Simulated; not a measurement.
# Y3BaZn4As6, a composed functional: a self-consistent calculation at fixed positions

Program: an electronic-structure code (development build), plane waves with its own PAW datasets. The cell is a crystal's, with a point defect. It was generated, and needn't be a real material.

## Input

Lengths are in Å, energies in eV and positions fractional. Keys for the starting density, mixing and convergence are left out.

```yaml
crystal:
  lattice:
    - [0.051457, 4.158274, 0.068923]
    - [7.340869, -1.982197, 0.09614]
    - [-1.003375, 1.913117, -9.185825]
  atoms:
    - { symbol: "Y", position: [0.225208, 0.872555, 0.341173] }
    - { symbol: "Y", position: [0.759347, 0.166312, 0.641813] }
    - { symbol: "Y", position: [0.383827, 0.709708, 0.955476] }
    - { symbol: Ba, position: [0.589492, 0.268268, 0.022334] }
    - { symbol: Zn, position: [0.069912, 0.759685, 0.707774] }
    - { symbol: Zn, position: [0.979118, 0.217005, 0.28596] }
    - { symbol: Zn, position: [0.379375, 0.490516, 0.660361] }
    - { symbol: Zn, position: [0.618779, 0.546281, 0.338482] }
    - { symbol: As, position: [0.155849, 0.032659, 0.86515] }
    - { symbol: As, position: [0.89269, 0.953233, 0.099222] }
    - { symbol: As, position: [0.158693, 0.491474, 0.202851] }
    - { symbol: As, position: [0.903808, 0.482725, 0.824508] }
    - { symbol: As, position: [0.361549, 0.229247, 0.442725] }
    - { symbol: As, position: [0.591678, 0.745694, 0.529017] }
kpoints:
  mp_grid: { grid: [5, 3, 2], shift: [0.0, 0.5, 0.0] }
magnetization:
  spin_polarized: false
scf:
  occupations: { method: fermi_dirac }
  lower_state_search: "off"
hamiltonian:
  pseudopotentials: { kind: paw }
  xc:
    exchange: { pbe: { weight: 1.0, kappa: 1.088, mu: 0.2559 } }
    correlation: lyp
basis:
  ecutwfc: 420
```

## Result

- Free energy: -60231.9074 eV per cell, -4302.2791 eV per atom (its zero depends on the PAW datasets)
- Energy extrapolated to zero smearing: -60231.7971 eV per cell
- Valence electrons: 181
- k-points at the start of the run: 16
- Spin: not polarised

Electrons near each atom are the smooth valence density's integral over a sphere (radii in Å: Y 1.40, Ba 1.40, Zn 1.40, As 1.40). The spheres may overlap, only waves up to 11 Å⁻¹ are summed, and the values aren't ionic charges.

| Atom | Electrons |
|---|---|
| Y 1 | 8.98 |
| Y 2 | 8.97 |
| Y 3 | 9.01 |
| Ba 4 | 7.72 |
| Zn 5 | 11.56 |
| Zn 6 | 11.68 |
| Zn 7 | 11.65 |
| Zn 8 | 11.75 |
| As 9 | 14.45 |
| As 10 | 14.36 |
| As 11 | 14.52 |
| As 12 | 14.63 |
| As 13 | 14.45 |
| As 14 | 14.53 |

Long-wave Fourier components of the smooth valence density, as its integral over the cell times exp(-iG·r), in electrons:

| h k l | d, Å | Re | Im |
|---|---|---|---|
| 0 0 1 | 9.197 | -6.84 | -0.27 |
| 0 1 0 | 7.305 | -10.2 | 1.45 |
| 0 1 -1 | 6.114 | 21.2 | 1.71 |
| 0 1 1 | 5.394 | -2.32 | -1.12 |
| 0 0 2 | 4.598 | -13.3 | 8.51 |
| 0 1 -2 | 4.138 | 12.4 | 3.73 |
| 1 0 0 | 3.983 | 10.5 | -13.0 |
| 1 -1 1 | 3.888 | 4.81 | -13.9 |
| 1 -1 0 | 3.882 | 15.6 | 4.06 |
| 1 0 1 | 3.873 | 26.5 | 1.11 |
| 0 1 2 | 3.685 | 29.6 | 4.19 |
| 0 2 0 | 3.653 | 5.66 | -5.95 |
| 0 2 -1 | 3.554 | 25.9 | 7.01 |
| 1 0 -1 | 3.470 | 27.4 | -0.49 |

This state isn't known to be the ground state.
